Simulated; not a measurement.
# Bi3Er3Pd3, PBE: a self-consistent calculation at fixed positions

Program: an electronic-structure code (development build), plane waves with its own PAW datasets. The cell is disordered. It was generated, and needn't be a real material.

## Input

Lengths are in Å, energies in eV and positions fractional. Keys for the starting density, mixing and convergence are left out.

```yaml
crystal:
  lattice:
    - [5.340296, 0.596135, -0.633364]
    - [-0.5296, 5.925244, -1.054231]
    - [-0.199791, -0.803502, 6.604792]
  atoms:
    - { symbol: Bi, position: [0.557836, 0.073773, 0.904427] }
    - { symbol: Bi, position: [0.181156, 0.529369, 0.679998] }
    - { symbol: Bi, position: [0.529612, 0.252119, 0.440107] }
    - { symbol: Er, position: [0.487023, 0.754434, 0.465533] }
    - { symbol: Er, position: [0.64293, 0.582785, 0.999303] }
    - { symbol: Er, position: [0.157724, 0.89889, 0.078705] }
    - { symbol: Pd, position: [0.97135, 0.945827, 0.471261] }
    - { symbol: Pd, position: [0.087803, 0.415383, 0.258854] }
    - { symbol: Pd, position: [0.007075, 0.232951, 0.848778] }
kpoints:
  mp_grid: { grid: [4, 3, 3], shift: [0.0, 0.0, 0.0] }
magnetization:
  spin_polarized: false
scf:
  occupations: { method: fermi_dirac }
  lower_state_search: "off"
hamiltonian:
  pseudopotentials: { kind: paw }
  xc: pbe
basis:
  ecutwfc: 420
```

## Result

- Free energy: -94368.0910 eV per cell, -10485.3434 eV per atom (its zero depends on the PAW datasets)
- Energy extrapolated to zero smearing: -94367.2868 eV per cell
- Valence electrons: 165
- k-points at the start of the run: 19
- Spin: not polarised

Electrons near each atom are the smooth valence density's integral over a sphere (radii in Å: Bi 1.40, Er 1.40, Pd 1.40). The spheres may overlap, only waves up to 11 Å⁻¹ are summed, and the values aren't ionic charges.

| Atom | Electrons |
|---|---|
| Bi 1 | 13.03 |
| Bi 2 | 13.11 |
| Bi 3 | 12.99 |
| Er 4 | 20.21 |
| Er 5 | 20.14 |
| Er 6 | 20.18 |
| Pd 7 | 17.25 |
| Pd 8 | 17.35 |
| Pd 9 | 17.44 |

Long-wave Fourier components of the smooth valence density, as its integral over the cell times exp(-iG·r), in electrons:

| h k l | d, Å | Re | Im |
|---|---|---|---|
| 0 0 1 | 6.297 | 3.53 | -5.37 |
| 0 1 0 | 5.784 | 1.10 | 6.03 |
| 1 0 0 | 5.342 | 6.08 | -13.0 |
| 0 1 -1 | 5.038 | -13.8 | -7.38 |
| 1 0 -1 | 4.422 | 14.5 | 6.92 |
| 1 -1 0 | 3.933 | 4.48 | 14.8 |
| 1 1 0 | 3.916 | 11.0 | -19.0 |
| 1 1 -1 | 3.905 | 1.44 | -25.3 |
| 1 0 1 | 3.796 | 1.09 | 2.94 |
| 0 1 1 | 3.758 | 7.52 | -6.21 |
| 1 -1 1 | 3.465 | -12.2 | -25.0 |
| 1 -1 -1 | 3.220 | 13.1 | -18.3 |
| 0 1 -2 | 3.173 | 0.41 | 24.2 |
| 0 0 2 | 3.148 | 36.1 | 18.2 |

This state isn't known to be the ground state.
